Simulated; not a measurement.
# O2Br2H8, a composed functional: a self-consistent calculation at fixed positions

Program: an electronic-structure code (development build), plane waves with its own PAW datasets. The cell is a known structure type with other elements put in, then strained and with its atoms displaced. It was generated, and needn't be a real material.

## Input

Lengths are in Å, energies in eV and positions fractional. Keys for the starting density, mixing and convergence are left out.

```yaml
crystal:
  lattice:
    - [5.701304, 0.045059, -0.031971]
    - [0.045059, 5.937761, -0.041829]
    - [-0.022697, -0.029695, 4.066016]
  atoms:
    - { symbol: O, position: [0.999503, 0.002122, 0.987562] }
    - { symbol: O, position: [0.510854, 0.495599, 0.001561] }
    - { symbol: Br, position: [0.002448, 0.497983, 0.478529] }
    - { symbol: Br, position: [0.494964, 0.002723, 0.553167] }
    - { symbol: H, position: [0.994867, 0.138825, 0.160799] }
    - { symbol: H, position: [0.346707, 0.49617, 0.137273] }
    - { symbol: H, position: [0.991056, 0.846582, 0.15413] }
    - { symbol: H, position: [0.654871, 0.487989, 0.172495] }
    - { symbol: H, position: [0.50463, 0.355135, 0.822993] }
    - { symbol: H, position: [0.860869, 0.984569, 0.850503] }
    - { symbol: H, position: [0.491685, 0.646534, 0.84495] }
    - { symbol: H, position: [0.146203, 0.994523, 0.887291] }
kpoints:
  mp_grid: { grid: [3, 3, 5], shift: [0.0, 0.5, 0.0] }
magnetization:
  spin_polarized: false
scf:
  occupations: { method: gaussian, width: 0.2782 }
  lower_state_search: "off"
hamiltonian:
  pseudopotentials: { kind: paw }
  xc: { exchange: { b88: 0.48, slater: 0.52 }, correlation: lda }
basis:
  ecutwfc: 420
```

## Result

- Free energy: -6775.1680 eV per cell, -564.5973 eV per atom (its zero depends on the PAW datasets)
- Energy extrapolated to zero smearing: -6775.0950 eV per cell
- Valence electrons: 34
- k-points at the start of the run: 23
- Spin: not polarised

Electrons near each atom are the smooth valence density's integral over a sphere (radii in Å: O 0.95, Br 1.40, H 0.66). The spheres may overlap, only waves up to 11 Å⁻¹ are summed, and the values aren't ionic charges.

| Atom | Electrons |
|---|---|
| O 1 | 6.19 |
| O 2 | 6.01 |
| Br 3 | 6.02 |
| Br 4 | 6.05 |
| H 5 | 0.79 |
| H 6 | 0.75 |
| H 7 | 0.68 |
| H 8 | 0.79 |
| H 9 | 0.75 |
| H 10 | 1.01 |
| H 11 | 0.73 |
| H 12 | 1.10 |

Long-wave Fourier components of the smooth valence density, as its integral over the cell times exp(-iG·r), in electrons:

| h k l | d, Å | Re | Im |
|---|---|---|---|
| 0 1 0 | 5.937 | -0.06 | -0.28 |
| 1 0 0 | 5.700 | 0.09 | 0.16 |
| 1 1 0 | 4.144 | 4.19 | -0.13 |
| 1 -1 0 | 4.081 | 4.16 | -0.61 |
| 0 0 1 | 4.066 | 4.26 | 1.05 |
| 0 1 -1 | 3.377 | 0.26 | -2.54 |
| 0 1 1 | 3.332 | 0.28 | 2.60 |
| 1 0 -1 | 3.327 | -0.09 | 2.48 |
| 1 0 1 | 3.293 | 0.12 | -1.80 |
| 0 2 0 | 2.968 | 15.6 | 0.33 |
| 1 1 -1 | 2.928 | 15.2 | 0.12 |
| 1 -1 1 | 2.883 | 14.7 | -0.53 |
| 1 -1 -1 | 2.877 | 14.9 | -0.07 |
| 1 1 1 | 2.876 | 14.8 | -0.36 |

This state isn't known to be the ground state.
